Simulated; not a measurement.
# Ag2Gd2, PBE +U: a self-consistent calculation at fixed positions

Program: an electronic-structure code (development build), plane waves with its own PAW datasets. The cell matches entry 1509360 of the Crystallography Open Database, at 1.000 times its volume per atom.

## Input

Lengths are in Å, energies in eV and positions fractional. Keys for the starting density, mixing and convergence are left out.

```yaml
crystal:
  lattice:
    - [3.64020347, 3.64020347, 0.0]
    - [0.0, 3.64020347, 3.64020347]
    - [3.64020347, 0.0, 3.64020347]
  atoms:
    - { symbol: Ag, position: [0.0, 0.0, 0.0] }
    - { symbol: Ag, position: [0.5, 0.5, 0.5] }
    - { symbol: Gd, position: [0.25, 0.25, 0.25], spin: 7.0 }
    - { symbol: Gd, position: [0.75, 0.75, 0.75], spin: 7.0 }
kpoints:
  mp_grid: { grid: [4, 4, 4], shift: [0.0, 0.0, 0.0] }
magnetization:
  spin_polarized: true
scf:
  occupations: { method: fermi_dirac, width: 0.1016 }
  lower_state_search: "off"
hamiltonian:
  pseudopotentials: { kind: paw }
  xc: pbe
  hubbard:
    projectors: all-electron-ortho-atomic
    sites: [{ species: Gd, l: f, u_eff: 4.94 }]
basis:
  ecutwfc: 420
```

## Result

- Free energy: -33846.5605 eV per cell, -8461.6401 eV per atom (its zero depends on the PAW datasets)
- Energy extrapolated to zero smearing: -33846.5001 eV per cell
- Valence electrons: 74
- k-points at the start of the run: 8
- Spin: collinear
- Total spin moment of the cell: about 14.9 μB

Electrons near each atom are the smooth valence density's integral over a sphere (radii in Å: Ag 1.40, Gd 1.40). The spheres may overlap, only waves up to 11 Å⁻¹ are summed, and the values aren't ionic charges. The spin moments are the program's own, from other spheres that don't overlap.

| Atom | Electrons | Spin moment, μB |
|---|---|---|
| Ag 1 | 18.12 | 0.02 |
| Ag 2 | 18.12 | 0.02 |
| Gd 3 | 15.68 | 7.22 |
| Gd 4 | 15.68 | 7.22 |

Long-wave Fourier components of the smooth valence density, as its integral over the cell times exp(-iG·r), in electrons:

| h k l | d, Å | Re | Im |
|---|---|---|---|
| 0 1 1 | 3.640 | 4.58 | 0.00 |
| 1 0 1 | 3.640 | 4.58 | 0.00 |
| 1 1 0 | 3.640 | 4.58 | 0.00 |
| 0 1 -1 | 2.574 | 40.0 | 0.00 |
| 1 0 -1 | 2.574 | 40.0 | 0.00 |
| 1 1 2 | 2.574 | 40.0 | 0.00 |
| 1 2 1 | 2.574 | 40.0 | 0.00 |
| 1 -1 0 | 2.574 | 40.0 | 0.00 |
| 2 1 1 | 2.574 | 40.0 | 0.00 |
| 0 0 2 | 2.102 | 3.56 | 0.00 |
| 0 2 0 | 2.102 | 3.56 | 0.00 |
| 2 0 0 | 2.102 | 3.56 | 0.00 |
| 2 2 2 | 2.102 | 3.56 | 0.00 |
| 0 2 2 | 1.820 | 25.5 | 0.00 |

This state isn't known to be the ground state.
